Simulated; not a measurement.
# Rh2Se4, a composed functional +U: a self-consistent calculation at fixed positions

Program: an electronic-structure code (development build), plane waves with its own PAW datasets. The cell is a known structure type with other elements put in, at an estimated volume. It was generated, and needn't be a real material.

## Input

Lengths are in Å, energies in eV and positions fractional. Keys for the starting density, mixing and convergence are left out.

```yaml
crystal:
  lattice:
    - [0.0, 4.390759, 0.0]
    - [4.310564, -2.195379, 0.0]
    - [-0.348915, 2.195379, -7.33609]
  atoms:
    - { symbol: Rh, position: [0.1446, 0.75, 0.75] }
    - { symbol: Rh, position: [0.8554, 0.25, 0.25] }
    - { symbol: Se, position: [0.5148, 0.3, 0.9794] }
    - { symbol: Se, position: [0.1942, 0.2, 0.5206] }
    - { symbol: Se, position: [0.4852, 0.7, 0.0206] }
    - { symbol: Se, position: [0.8058, 0.8, 0.4794] }
kpoints:
  mp_grid: { grid: [5, 4, 3], shift: [0.5, 0.0, 0.5] }
magnetization:
  spin_polarized: false
scf:
  occupations: { method: fermi_dirac }
  lower_state_search: "off"
hamiltonian:
  pseudopotentials: { kind: paw }
  xc:
    exchange: { pbe: { weight: 1.0, kappa: 0.607, mu: 0.2726 } }
    correlation: lda
  hubbard:
    projectors: all-electron-ortho-atomic
    sites: [{ species: Rh, l: d, u_eff: 1.07 }]
basis:
  ecutwfc: 420
```

## Result

- Free energy: -35077.2050 eV per cell, -5846.2008 eV per atom (its zero depends on the PAW datasets)
- Energy extrapolated to zero smearing: -35077.1346 eV per cell
- Valence electrons: 98
- k-points at the start of the run: 31
- Spin: not polarised

Electrons near each atom are the smooth valence density's integral over a sphere (radii in Å: Rh 1.40, Se 1.40). The spheres may overlap, only waves up to 11 Å⁻¹ are summed, and the values aren't ionic charges.

| Atom | Electrons |
|---|---|
| Rh 1 | 15.88 |
| Rh 2 | 15.88 |
| Se 3 | 15.45 |
| Se 4 | 15.45 |
| Se 5 | 15.45 |
| Se 6 | 15.45 |

Eigenvalues of the Hubbard occupation matrices (for one spin):

- Rh 1 4d: 0.76 0.77 0.84 0.92 0.97
- Rh 2 4d: 0.76 0.77 0.84 0.92 0.97

Long-wave Fourier components of the smooth valence density, as its integral over the cell times exp(-iG·r), in electrons:

| h k l | d, Å | Re | Im |
|---|---|---|---|
| 1 -1 1 | 3.800 | -0.51 | 0.00 |
| 1 0 0 | 3.800 | -0.51 | 0.00 |
| 0 1 -1 | 3.793 | 4.08 | 0.00 |
| 1 -1 0 | 3.760 | 10.0 | 0.00 |
| 1 0 1 | 3.760 | -10.0 | 0.00 |
| 0 0 2 | 3.668 | 22.0 | 0.00 |
| 0 1 1 | 3.639 | -33.5 | 0.00 |
| 1 -1 2 | 3.087 | 49.1 | 0.00 |
| 1 0 -1 | 3.087 | -49.1 | 0.00 |
| 1 0 2 | 3.023 | -32.7 | 0.00 |
| 1 -1 -1 | 3.023 | -32.7 | 0.00 |
| 1 -2 1 | 2.386 | -6.33 | 0.00 |
| 1 1 0 | 2.386 | 6.33 | 0.00 |
| 1 -1 3 | 2.372 | -17.2 | 0.00 |

This state isn't known to be the ground state.
